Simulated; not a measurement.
# Li8F7O, r2SCAN: a self-consistent calculation at fixed positions

Program: an electronic-structure code (development build), plane waves with its own PAW datasets. The cell is a crystal's, with a point defect. It was generated, and needn't be a real material.

## Input

Lengths are in Å, energies in eV and positions fractional. Keys for the starting density, mixing and convergence are left out.

```yaml
crystal:
  lattice:
    - [0.0, 4.0296031, 4.0296031]
    - [4.0296031, 0.0, 4.0296031]
    - [4.0296031, 4.0296031, 0.0]
  atoms:
    - { symbol: Li, position: [0.0, 0.0, 0.0] }
    - { symbol: Li, position: [0.005083784, 0.005083784, 0.494916216] }
    - { symbol: Li, position: [0.005083784, 0.494916216, 0.005083784] }
    - { symbol: Li, position: [0.005083784, 0.494916216, 0.494916216] }
    - { symbol: Li, position: [0.494916216, 0.005083784, 0.005083784] }
    - { symbol: Li, position: [0.494916216, 0.005083784, 0.494916216] }
    - { symbol: Li, position: [0.494916216, 0.494916216, 0.005083784] }
    - { symbol: Li, position: [0.5, 0.5, 0.5] }
    - { symbol: F, position: [0.25, 0.25, 0.25] }
    - { symbol: F, position: [0.25, 0.25, 0.75] }
    - { symbol: F, position: [0.25, 0.75, 0.25] }
    - { symbol: F, position: [0.25, 0.75, 0.75] }
    - { symbol: F, position: [0.75, 0.25, 0.25] }
    - { symbol: F, position: [0.75, 0.25, 0.75] }
    - { symbol: F, position: [0.75, 0.75, 0.25] }
    - { symbol: O, position: [0.75, 0.75, 0.75], spin: 1.0 }
kpoints:
  mp_grid: { grid: [4, 4, 4], shift: [0.0, 0.0, 0.0] }
magnetization:
  spin_polarized: true
scf:
  occupations: { method: fermi_dirac, width: 0.0153 }
hamiltonian:
  pseudopotentials: { kind: paw }
  xc: r2scan
basis:
  ecutwfc: 500
```

## Result

- Free energy: -7901.2587 eV per cell, -493.8287 eV per atom (its zero depends on the PAW datasets)
- Energy extrapolated to zero smearing: -7901.2587 eV per cell
- Valence electrons: 79
- k-points at the start of the run: 36 (the crystal's symmetry wasn't imposed)
- Spin: collinear
- Total spin moment of the cell: about 1.0 μB

Electrons near each atom are the smooth valence density's integral over a sphere (radii in Å: Li 1.40, F 0.96, O 0.95). The spheres may overlap, only waves up to 11 Å⁻¹ are summed, and the values aren't ionic charges. The spin moments are the program's own, from other spheres that don't overlap.

| Atom | Electrons | Spin moment, μB |
|---|---|---|
| Li 1 | 3.59 | 0.00 |
| Li 2 | 3.66 | 0.00 |
| Li 3 | 3.66 | 0.00 |
| Li 4 | 3.59 | 0.01 |
| Li 5 | 3.59 | 0.01 |
| Li 6 | 3.66 | 0.00 |
| Li 7 | 3.66 | 0.00 |
| Li 8 | 3.59 | 0.00 |
| F 9 | 6.80 | 0.00 |
| F 10 | 6.78 | 0.02 |
| F 11 | 6.78 | 0.02 |
| F 12 | 6.79 | 0.00 |
| F 13 | 6.79 | 0.00 |
| F 14 | 6.78 | 0.02 |
| F 15 | 6.78 | 0.02 |
| O 16 | 5.49 | 0.79 |

Long-wave Fourier components of the smooth valence density, as its integral over the cell times exp(-iG·r), in electrons:

| h k l | d, Å | Re | Im |
|---|---|---|---|
| 0 0 1 | 4.653 | 0.00 | -1.45 |
| 0 1 0 | 4.653 | 0.00 | -1.45 |
| 1 0 0 | 4.653 | 0.00 | -1.45 |
| 1 1 1 | 4.653 | 0.00 | 1.45 |
| 0 1 1 | 4.030 | 0.90 | 0.00 |
| 1 0 1 | 4.030 | 1.14 | 0.00 |
| 1 1 0 | 4.030 | 1.14 | 0.00 |
| 0 1 -1 | 2.849 | -1.18 | 0.00 |
| 1 0 -1 | 2.849 | -1.03 | 0.00 |
| 1 1 2 | 2.849 | -1.03 | 0.00 |
| 1 2 1 | 2.849 | -1.03 | 0.00 |
| 1 -1 0 | 2.849 | -1.03 | 0.00 |
| 2 1 1 | 2.849 | -1.18 | 0.00 |
| 0 1 2 | 2.430 | 0.00 | 0.79 |

This state isn't known to be the ground state.
